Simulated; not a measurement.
# Ce2Pd6B2, PBE: a self-consistent calculation at fixed positions

Program: an electronic-structure code (development build), plane waves with its own PAW datasets. The cell is disordered. It was generated, and needn't be a real material.

## Input

Lengths are in Å, energies in eV and positions fractional. Keys for the starting density, mixing and convergence are left out.

```yaml
crystal:
  lattice:
    - [5.573618, 0.459299, -0.017688]
    - [0.463286, 6.12419, -0.028353]
    - [1.028079, 0.821538, 4.965574]
  atoms:
    - { symbol: Ce, position: [0.65626, 0.314293, 0.10621] }
    - { symbol: Ce, position: [0.212997, 0.045424, 0.051479] }
    - { symbol: Pd, position: [0.963214, 0.633519, 0.19423] }
    - { symbol: Pd, position: [0.094712, 0.84488, 0.606063] }
    - { symbol: Pd, position: [0.673049, 0.05971, 0.673247] }
    - { symbol: Pd, position: [0.02905, 0.27988, 0.508865] }
    - { symbol: Pd, position: [0.387631, 0.414997, 0.624771] }
    - { symbol: Pd, position: [0.550352, 0.778849, 0.442326] }
    - { symbol: B, position: [0.752499, 0.690396, 0.83262] }
    - { symbol: B, position: [0.306041, 0.658686, 0.903273] }
kpoints:
  mp_grid: { grid: [4, 3, 4], shift: [0.0, 0.5, 0.0] }
magnetization:
  spin_polarized: false
scf:
  occupations: { method: fermi_dirac }
  lower_state_search: "off"
hamiltonian:
  pseudopotentials: { kind: paw }
  xc: pbe
basis:
  ecutwfc: 420
```

## Result

- Free energy: -55299.3169 eV per cell, -5529.9317 eV per atom (its zero depends on the PAW datasets)
- Energy extrapolated to zero smearing: -55299.0880 eV per cell
- Valence electrons: 138
- k-points at the start of the run: 26
- Spin: not polarised

Electrons near each atom are the smooth valence density's integral over a sphere (radii in Å: Ce 1.40, Pd 1.40, B 1.15). The spheres may overlap, only waves up to 11 Å⁻¹ are summed, and the values aren't ionic charges.

| Atom | Electrons |
|---|---|
| Ce 1 | 9.46 |
| Ce 2 | 9.49 |
| Pd 3 | 17.46 |
| Pd 4 | 17.60 |
| Pd 5 | 17.67 |
| Pd 6 | 17.50 |
| Pd 7 | 17.59 |
| Pd 8 | 17.50 |
| B 9 | 2.49 |
| B 10 | 2.71 |

Long-wave Fourier components of the smooth valence density, as its integral over the cell times exp(-iG·r), in electrons:

| h k l | d, Å | Re | Im |
|---|---|---|---|
| 0 1 0 | 6.004 | 2.24 | 4.50 |
| 1 0 0 | 5.425 | 5.84 | -0.58 |
| 0 0 1 | 4.972 | -36.9 | 10.4 |
| 1 1 0 | 4.304 | -0.58 | 9.16 |
| 0 1 1 | 4.128 | 7.19 | 12.4 |
| 1 0 1 | 4.066 | 8.51 | -7.92 |
| 1 -1 0 | 3.794 | -1.42 | 2.58 |
| 1 1 1 | 3.753 | -21.3 | 19.9 |
| 0 1 -1 | 3.587 | -14.6 | -14.5 |
| 1 0 -1 | 3.364 | -2.36 | 14.9 |
| 1 -1 1 | 3.079 | -18.4 | -22.0 |
| 0 2 0 | 3.002 | -13.9 | 8.64 |
| 1 -1 -1 | 2.958 | 3.40 | -33.8 |
| 1 1 -1 | 2.913 | 17.0 | -13.0 |

This state isn't known to be the ground state.
